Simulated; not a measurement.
# O2Cl2V2, PBE +U: a self-consistent calculation at fixed positions

Program: an electronic-structure code (development build), plane waves with its own PAW datasets. The cell is a known structure type with other elements put in, at an estimated volume. It was generated, and needn't be a real material.

## Input

Lengths are in Å, energies in eV and positions fractional. Keys for the starting density, mixing and convergence are left out.

```yaml
crystal:
  lattice:
    - [3.714462, 0.0, 0.0]
    - [0.0, 3.297493, 0.0]
    - [0.0, 0.0, 7.892987]
  atoms:
    - { symbol: O, position: [0.75, 0.75, 0.9446] }
    - { symbol: O, position: [0.25, 0.25, 0.0554] }
    - { symbol: Cl, position: [0.25, 0.25, 0.66804] }
    - { symbol: Cl, position: [0.75, 0.75, 0.33196] }
    - { symbol: V, position: [0.25, 0.75, 0.88068], spin: 2, spin_axis: [-0.68126, -0.65128, -0.33425] }
    - { symbol: V, position: [0.75, 0.25, 0.11932], spin: 2, spin_axis: [-0.05696, 0.68395, -0.72731] }
kpoints:
  mp_grid: { grid: [5, 6, 3], shift: [0.0, 0.5, 0.0] }
magnetization:
  noncollinear: true
  spin_orbit: false
scf:
  occupations: { method: fermi_dirac, width: 0.0346 }
hamiltonian:
  pseudopotentials: { kind: paw }
  xc: pbe
  hubbard:
    projectors: all-electron-ortho-atomic
    sites: [{ species: V, l: d, u: 2.65, j: 0.96 }]
basis:
  ecutwfc: 420
```

## Result

- Free energy: -9122.8162 eV per cell, -1520.4694 eV per atom (its zero depends on the PAW datasets)
- Energy extrapolated to zero smearing: -9122.8162 eV per cell
- Valence electrons: 52
- k-points at the start of the run: 90
- Spin: spinor wavefunctions
- Total spin moment of the cell: about (-2.3, 0.1, -3.3) μB

Electrons near each atom are the smooth valence density's integral over a sphere (radii in Å: O 0.95, Cl 1.28, V 1.40). The spheres may overlap, only waves up to 11 Å⁻¹ are summed, and the values aren't ionic charges. The spin moments are the program's own, under a smooth weight round each atom that overlaps its neighbours', so an atom can show some of a neighbour's spin and they needn't add up to the total.

| Atom | Electrons | Spin moment (x, y, z), μB |
|---|---|---|
| O 1 | 5.79 | -0.19, 0.01, -0.27 |
| O 2 | 5.79 | -0.19, 0.01, -0.27 |
| Cl 3 | 6.29 | -0.04, 0.00, -0.05 |
| Cl 4 | 6.29 | -0.04, 0.00, -0.05 |
| V 5 | 12.61 | -0.94, 0.05, -1.35 |
| V 6 | 12.61 | -0.94, 0.03, -1.35 |

Eigenvalues of the Hubbard occupation matrices (spin and orbital together):

- V 5 3d: 0.06 0.08 0.13 0.16 0.22 0.24 0.24 0.25 0.99 0.99
- V 6 3d: 0.06 0.08 0.13 0.16 0.22 0.24 0.24 0.25 0.99 0.99

Long-wave Fourier components of the smooth valence density, as its integral over the cell times exp(-iG·r), in electrons:

| h k l | d, Å | Re | Im |
|---|---|---|---|
| 0 0 1 | 7.893 | 22.0 | 0.00 |
| 0 0 2 | 3.946 | 4.35 | 0.00 |
| 1 0 1 | 3.361 | 15.9 | 0.00 |
| 1 0 -1 | 3.361 | -15.9 | 0.00 |
| 0 1 1 | 3.043 | -8.07 | 0.00 |
| 0 1 -1 | 3.043 | 8.07 | 0.00 |
| 1 0 2 | 2.705 | 4.91 | 0.00 |
| 1 0 -2 | 2.705 | -4.91 | 0.00 |
| 0 0 3 | 2.631 | 0.37 | 0.00 |
| 0 1 2 | 2.530 | -24.0 | 0.00 |
| 0 1 -2 | 2.530 | 24.0 | 0.00 |
| 1 1 0 | 2.466 | 1.46 | 0.00 |
| 1 -1 0 | 2.466 | -1.46 | 0.00 |
| 1 1 1 | 2.354 | 5.16 | 0.00 |

This state isn't known to be the ground state.
